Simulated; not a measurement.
# Zr2Te8Ag4Cs3Rb, PBE: a self-consistent calculation at fixed positions

Program: an electronic-structure code (development build), plane waves with its own PAW datasets. The cell is a crystal's, with a point defect. It was generated, and needn't be a real material.

## Input

Lengths are in Å, energies in eV and positions fractional. Keys for the starting density, mixing and convergence are left out.

```yaml
crystal:
  lattice:
    - [6.621022, 0.048689, 6.295297]
    - [3.410596, -7.788129, -0.156569]
    - [6.95539, -0.077003, -6.629152]
  atoms:
    - { symbol: Zr, position: [0.015595, 0.967888, 0.999244] }
    - { symbol: Zr, position: [0.496375, 0.996626, 0.49527] }
    - { symbol: Te, position: [0.464212, 0.209963, 0.691652] }
    - { symbol: Te, position: [0.95877, 0.209116, 0.199534] }
    - { symbol: Te, position: [0.293468, 0.788849, 0.550097] }
    - { symbol: Te, position: [0.83303, 0.765144, 0.063502] }
    - { symbol: Te, position: [0.283695, 0.774006, 0.064154] }
    - { symbol: Te, position: [0.830683, 0.777053, 0.562368] }
    - { symbol: Te, position: [0.450586, 0.196815, 0.231231] }
    - { symbol: Te, position: [0.92822, 0.217593, 0.712091] }
    - { symbol: Ag, position: [0.272565, 0.99326, 0.75207] }
    - { symbol: Ag, position: [0.763749, 0.982501, 0.267294] }
    - { symbol: Ag, position: [0.261333, 0.021445, 0.236566] }
    - { symbol: Ag, position: [0.779237, 0.983232, 0.755505] }
    - { symbol: Cs, position: [0.114367, 0.488117, 0.382913] }
    - { symbol: Rb, position: [0.622499, 0.522683, 0.856186] }
    - { symbol: Cs, position: [0.136269, 0.496815, 0.878218] }
    - { symbol: Cs, position: [0.640412, 0.471555, 0.38365] }
kpoints:
  mp_grid: { grid: [2, 3, 2], shift: [0.0, 0.5, 0.0] }
magnetization:
  spin_polarized: false
scf:
  occupations: { method: gaussian, width: 0.0966 }
  lower_state_search: "off"
hamiltonian:
  pseudopotentials: { kind: paw }
  xc: pbe
basis:
  ecutwfc: 420
```

## Result

- Free energy: -114861.5764 eV per cell, -6381.1987 eV per atom (its zero depends on the PAW datasets)
- Energy extrapolated to zero smearing: -114861.5764 eV per cell
- Valence electrons: 264
- k-points at the start of the run: 8
- Spin: not polarised

Electrons near each atom are the smooth valence density's integral over a sphere (radii in Å: Zr 1.40, Te 1.40, Ag 1.40, Cs 1.40, Rb 1.40). The spheres may overlap, only waves up to 11 Å⁻¹ are summed, and the values aren't ionic charges.

| Atom | Electrons |
|---|---|
| Zr 1 | 10.07 |
| Zr 2 | 9.98 |
| Te 3 | 14.13 |
| Te 4 | 14.11 |
| Te 5 | 14.12 |
| Te 6 | 14.20 |
| Te 7 | 14.25 |
| Te 8 | 14.10 |
| Te 9 | 14.31 |
| Te 10 | 14.16 |
| Ag 11 | 17.97 |
| Ag 12 | 17.99 |
| Ag 13 | 18.07 |
| Ag 14 | 18.04 |
| Cs 15 | 6.69 |
| Rb 16 | 7.43 |
| Cs 17 | 6.68 |
| Cs 18 | 6.68 |

Long-wave Fourier components of the smooth valence density, as its integral over the cell times exp(-iG·r), in electrons:

| h k l | d, Å | Re | Im |
|---|---|---|---|
| 0 0 1 | 9.127 | -3.59 | -0.68 |
| 1 0 0 | 8.782 | 7.93 | -1.33 |
| 0 1 0 | 7.780 | 86.7 | 4.75 |
| 0 1 1 | 7.103 | -5.19 | 3.02 |
| 1 1 0 | 6.814 | -1.21 | 5.38 |
| 1 0 -1 | 6.455 | 29.6 | -3.38 |
| 1 1 1 | 6.225 | 20.2 | 3.28 |
| 1 0 1 | 6.209 | 19.5 | -5.43 |
| 0 1 -1 | 5.183 | 1.48 | 7.53 |
| 1 -1 0 | 5.168 | -0.05 | -12.5 |
| 1 -1 -1 | 5.015 | 20.8 | 1.57 |
| 1 1 -1 | 4.922 | 18.4 | -11.0 |
| 0 1 2 | 4.606 | -40.3 | 46.1 |
| 0 0 2 | 4.564 | -51.5 | -33.8 |

This state isn't known to be the ground state.
